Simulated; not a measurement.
# S8Mg2Sc4, a composed functional: a self-consistent calculation at fixed positions

Program: an electronic-structure code (development build), plane waves with its own PAW datasets. The cell is strained, with displaced atoms. It was generated, and needn't be a real material.

## Input

Lengths are in Å, energies in eV and positions fractional. Keys for the starting density, mixing and convergence are left out.

```yaml
crystal:
  lattice:
    - [0.01951, 5.556961, 5.408291]
    - [5.633288, 0.099827, 5.327975]
    - [5.688548, 5.531904, 0.044567]
  atoms:
    - { symbol: S, position: [0.387723, 0.377827, 0.385485] }
    - { symbol: S, position: [0.395888, 0.86622, 0.872163] }
    - { symbol: S, position: [0.375046, 0.381295, 0.856054] }
    - { symbol: S, position: [0.869805, 0.397098, 0.870375] }
    - { symbol: S, position: [0.855984, 0.377976, 0.382922] }
    - { symbol: S, position: [0.86916, 0.871644, 0.873192] }
    - { symbol: S, position: [0.389548, 0.854197, 0.380379] }
    - { symbol: S, position: [0.87518, 0.864613, 0.391478] }
    - { symbol: Mg, position: [0.984643, 0.017364, 0.996592] }
    - { symbol: Mg, position: [0.262564, 0.242861, 0.247518] }
    - { symbol: Sc, position: [0.625736, 0.624745, 0.620523] }
    - { symbol: Sc, position: [0.131985, 0.625495, 0.625922] }
    - { symbol: Sc, position: [0.623409, 0.629234, 0.118185] }
    - { symbol: Sc, position: [0.615842, 0.113419, 0.636341] }
kpoints:
  mp_grid: { grid: [3, 3, 3], shift: [0.0, 0.5, 0.5] }
magnetization:
  spin_polarized: false
scf:
  occupations: { method: fermi_dirac }
  lower_state_search: "off"
hamiltonian:
  pseudopotentials: { kind: paw }
  xc: { exchange: { slater: 0.75, pbe: 0.25 }, correlation: lda }
basis:
  ecutwfc: 420
```

## Result

- Free energy: -19324.9220 eV per cell, -1380.3516 eV per atom (its zero depends on the PAW datasets)
- Energy extrapolated to zero smearing: -19324.9218 eV per cell
- Valence electrons: 112
- k-points at the start of the run: 14
- Spin: not polarised

Electrons near each atom are the smooth valence density's integral over a sphere (radii in Å: S 1.32, Mg 1.40, Sc 1.40). The spheres may overlap, only waves up to 11 Å⁻¹ are summed, and the values aren't ionic charges.

| Atom | Electrons |
|---|---|
| S 1 | 5.34 |
| S 2 | 5.36 |
| S 3 | 5.36 |
| S 4 | 5.37 |
| S 5 | 5.30 |
| S 6 | 5.34 |
| S 7 | 5.38 |
| S 8 | 5.33 |
| Mg 9 | 8.99 |
| Mg 10 | 8.93 |
| Sc 11 | 9.39 |
| Sc 12 | 9.40 |
| Sc 13 | 9.42 |
| Sc 14 | 9.43 |

Long-wave Fourier components of the smooth valence density, as its integral over the cell times exp(-iG·r), in electrons:

| h k l | d, Å | Re | Im |
|---|---|---|---|
| 1 1 1 | 6.406 | -6.09 | -6.16 |
| 1 0 0 | 6.378 | -7.42 | 6.30 |
| 0 0 1 | 6.333 | -5.08 | 6.56 |
| 0 1 0 | 6.251 | -5.01 | 5.67 |
| 0 1 1 | 5.651 | 0.39 | -1.21 |
| 1 0 1 | 5.493 | 0.66 | 1.50 |
| 1 1 0 | 5.345 | -1.03 | 0.12 |
| 1 1 2 | 3.966 | 15.8 | -1.36 |
| 1 -1 0 | 3.912 | 15.5 | 1.40 |
| 1 0 -1 | 3.896 | 15.5 | 0.96 |
| 2 1 1 | 3.876 | 15.6 | 2.05 |
| 1 2 1 | 3.870 | 15.6 | -1.19 |
| 0 1 -1 | 3.787 | 15.5 | -1.07 |
| 1 2 2 | 3.394 | 18.0 | -16.2 |

This state isn't known to be the ground state.
